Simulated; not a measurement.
# TlZnF4, PBE: a self-consistent calculation at fixed positions

Program: an electronic-structure code (development build), plane waves with its own PAW datasets. The cell is a known structure type with other elements put in, then strained and with its atoms displaced. It was generated, and needn't be a real material.

## Input

Lengths are in Å, energies in eV and positions fractional. Keys for the starting density, mixing and convergence are left out.

```yaml
crystal:
  lattice:
    - [3.579572, 0.010464, -0.083671]
    - [0.010464, 3.614434, 0.077684]
    - [-0.147226, 0.136692, 6.29168]
  atoms:
    - { symbol: Tl, position: [0.493683, 0.493902, 0.486521] }
    - { symbol: Zn, position: [0.000466, 0.985848, 0.999034] }
    - { symbol: F, position: [0.499988, 0.993248, 0.011072] }
    - { symbol: F, position: [0.989709, 0.503226, 0.997263] }
    - { symbol: F, position: [0.018822, 0.009358, 0.272113] }
    - { symbol: F, position: [0.982697, 0.987443, 0.735034] }
kpoints:
  mp_grid: { grid: [5, 5, 3], shift: [0.5, 0.5, 0.5] }
magnetization:
  spin_polarized: false
scf:
  occupations: { method: fermi_dirac }
  lower_state_search: "off"
hamiltonian:
  pseudopotentials: { kind: paw }
  xc: pbe
basis:
  ecutwfc: 420
```

## Result

- Free energy: -17993.9728 eV per cell, -2998.9955 eV per atom (its zero depends on the PAW datasets)
- Energy extrapolated to zero smearing: -17993.9295 eV per cell
- Valence electrons: 53
- k-points at the start of the run: 38
- Spin: not polarised

Electrons near each atom are the smooth valence density's integral over a sphere (radii in Å: Tl 1.40, Zn 1.40, F 0.96). The spheres may overlap, only waves up to 11 Å⁻¹ are summed, and the values aren't ionic charges.

| Atom | Electrons |
|---|---|
| Tl 1 | 11.09 |
| Zn 2 | 14.60 |
| F 3 | 6.81 |
| F 4 | 6.81 |
| F 5 | 6.75 |
| F 6 | 6.78 |

Long-wave Fourier components of the smooth valence density, as its integral over the cell times exp(-iG·r), in electrons:

| h k l | d, Å | Re | Im |
|---|---|---|---|
| 0 0 1 | 6.282 | 11.6 | -1.16 |
| 0 1 0 | 3.612 | 12.6 | 0.98 |
| 1 0 0 | 3.577 | 12.6 | -0.02 |
| 0 1 1 | 3.192 | 13.6 | 1.59 |
| 1 0 -1 | 3.173 | 15.7 | -0.54 |
| 0 0 2 | 3.141 | 15.8 | 1.23 |
| 0 1 -1 | 3.074 | 14.8 | 1.17 |
| 1 0 1 | 3.047 | 12.7 | 1.80 |
| 1 1 0 | 2.551 | 13.0 | 0.71 |
| 1 -1 0 | 2.532 | 13.1 | -1.04 |
| 0 1 2 | 2.423 | -7.16 | -0.56 |
| 1 0 -2 | 2.417 | -7.46 | -0.32 |
| 1 -1 -1 | 2.402 | -8.20 | -0.73 |
| 1 1 -1 | 2.366 | -6.74 | -0.03 |

This state isn't known to be the ground state.
